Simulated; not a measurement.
# TlCl, PBE with spin-orbit coupling: a self-consistent calculation at fixed positions

Program: an electronic-structure code (development build), plane waves with its own PAW datasets. The cell is a known structure type with other elements put in, at an estimated volume. It was generated, and needn't be a real material.

## Input

Lengths are in Å, energies in eV and positions fractional. Keys for the starting density, mixing and convergence are left out.

```yaml
crystal:
  lattice:
    - [3.863671, 0.0, 0.0]
    - [0.0, 3.863671, 0.0]
    - [0.0, 0.0, 3.863671]
  atoms:
    - { symbol: Tl, position: [0.0, 0.0, 0.0] }
    - { symbol: Cl, position: [0.5, 0.5, 0.5] }
kpoints:
  mp_grid: { grid: [5, 5, 5], shift: [0.0, 0.0, 0.0] }
magnetization:
  noncollinear: true
  spin_orbit: true
scf:
  occupations: { method: fermi_dirac, width: 0.0428 }
hamiltonian:
  pseudopotentials: { kind: paw_fr }
  xc: pbe
basis:
  ecutwfc: 420
```

## Result

- Free energy: -12561.2690 eV per cell, -6280.6345 eV per atom (its zero depends on the PAW datasets)
- Energy extrapolated to zero smearing: -12561.2690 eV per cell
- Valence electrons: 20
- k-points at the start of the run: 10
- Spin: spinor wavefunctions, with every site's spin moment under 0.01 μB

Electrons near each atom are the smooth valence density's integral over a sphere (radii in Å: Tl 1.40, Cl 1.28). The spheres may overlap, only waves up to 11 Å⁻¹ are summed, and the values aren't ionic charges.

| Atom | Electrons |
|---|---|
| Tl 1 | 11.11 |
| Cl 2 | 6.15 |

Long-wave Fourier components of the smooth valence density, as its integral over the cell times exp(-iG·r), in electrons:

| h k l | d, Å | Re | Im |
|---|---|---|---|
| 0 0 1 | 3.864 | 3.88 | 0.00 |
| 0 1 0 | 3.864 | 3.88 | 0.00 |
| 1 0 0 | 3.864 | 3.88 | 0.00 |
| 0 1 1 | 2.732 | 9.26 | 0.00 |
| 0 1 -1 | 2.732 | 9.26 | 0.00 |
| 1 0 1 | 2.732 | 9.26 | 0.00 |
| 1 0 -1 | 2.732 | 9.26 | 0.00 |
| 1 1 0 | 2.732 | 9.26 | 0.00 |
| 1 -1 0 | 2.732 | 9.26 | 0.00 |
| 1 1 1 | 2.231 | 2.79 | 0.00 |
| 1 1 -1 | 2.231 | 2.79 | 0.00 |
| 1 -1 1 | 2.231 | 2.79 | 0.00 |
| 1 -1 -1 | 2.231 | 2.79 | 0.00 |
| 0 0 2 | 1.932 | 4.76 | 0.00 |

This state isn't known to be the ground state.
